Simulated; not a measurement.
# Pd12Hf4, a composed functional: a self-consistent calculation at fixed positions

Program: an electronic-structure code (development build), plane waves with its own PAW datasets. The cell is a known structure type with other elements put in, at an estimated volume. It was generated, and needn't be a real material.

## Input

Lengths are in Å, energies in eV and positions fractional. Keys for the starting density, mixing and convergence are left out.

```yaml
crystal:
  lattice:
    - [5.48751665, 0.0, 0.0]
    - [-2.74375882, 4.75233004, 0.0]
    - [0.0, 0.0, 8.9654103]
  atoms:
    - { symbol: Pd, position: [0.5, 0.0, 0.0] }
    - { symbol: Pd, position: [0.5, 0.5, 0.5] }
    - { symbol: Pd, position: [0.0, 0.5, 0.0] }
    - { symbol: Pd, position: [0.5, 0.0, 0.5] }
    - { symbol: Pd, position: [0.5, 0.5, 0.0] }
    - { symbol: Pd, position: [0.0, 0.5, 0.5] }
    - { symbol: Hf, position: [0.3333, 0.6667, 0.25] }
    - { symbol: Hf, position: [0.6666, 0.3333, 0.75] }
    - { symbol: Hf, position: [0.0, 0.0, 0.0] }
    - { symbol: Hf, position: [0.0, 0.0, 0.5] }
    - { symbol: Pd, position: [0.833, 0.666, 0.25] }
    - { symbol: Pd, position: [0.167, 0.833, 0.75] }
    - { symbol: Pd, position: [0.334, 0.167, 0.25] }
    - { symbol: Pd, position: [0.167, 0.334, 0.75] }
    - { symbol: Pd, position: [0.833, 0.167, 0.25] }
    - { symbol: Pd, position: [0.666, 0.833, 0.75] }
kpoints:
  mp_grid: { grid: [4, 4, 2], shift: [0.0, 0.0, 0.0] }
magnetization:
  spin_polarized: false
scf:
  occupations: { method: fermi_dirac }
  lower_state_search: "off"
hamiltonian:
  pseudopotentials: { kind: paw }
  xc: { exchange: slater, correlation: lda }
basis:
  ecutwfc: 420
```

## Result

- Free energy: -144057.0732 eV per cell, -9003.5671 eV per atom (its zero depends on the PAW datasets)
- Energy extrapolated to zero smearing: -144057.0315 eV per cell
- Valence electrons: 320
- k-points at the start of the run: 14
- Spin: not polarised

Electrons near each atom are the smooth valence density's integral over a sphere (radii in Å: Pd 1.40, Hf 1.40). The spheres may overlap, only waves up to 11 Å⁻¹ are summed, and the values aren't ionic charges.

| Atom | Electrons |
|---|---|
| Pd 1 | 17.64 |
| Pd 2 | 17.64 |
| Pd 3 | 17.64 |
| Pd 4 | 17.64 |
| Pd 5 | 17.64 |
| Pd 6 | 17.64 |
| Hf 7 | 24.22 |
| Hf 8 | 24.22 |
| Hf 9 | 24.23 |
| Hf 10 | 24.23 |
| Pd 11 | 17.64 |
| Pd 12 | 17.64 |
| Pd 13 | 17.64 |
| Pd 14 | 17.64 |
| Pd 15 | 17.64 |
| Pd 16 | 17.64 |

Long-wave Fourier components of the smooth valence density, as its integral over the cell times exp(-iG·r), in electrons:

| h k l | d, Å | Re | Im |
|---|---|---|---|
| 0 1 0 | 4.752 | 6.55 | 0.00 |
| 1 0 0 | 4.752 | 6.53 | -0.01 |
| 1 -1 0 | 4.752 | 6.53 | -0.01 |
| 0 1 1 | 4.199 | 11.0 | 0.00 |
| 0 1 -1 | 4.199 | -11.0 | 0.00 |
| 1 0 1 | 4.199 | -11.0 | -0.01 |
| 1 0 -1 | 4.199 | 11.0 | 0.01 |
| 1 -1 1 | 4.199 | 11.0 | 0.01 |
| 1 -1 -1 | 4.199 | -11.0 | -0.01 |
| 0 1 2 | 3.261 | 17.8 | 0.00 |
| 0 1 -2 | 3.261 | 17.8 | 0.00 |
| 1 0 2 | 3.261 | 17.8 | 0.01 |
| 1 0 -2 | 3.261 | 17.8 | 0.01 |
| 1 -1 2 | 3.261 | 17.8 | 0.01 |

This state isn't known to be the ground state.
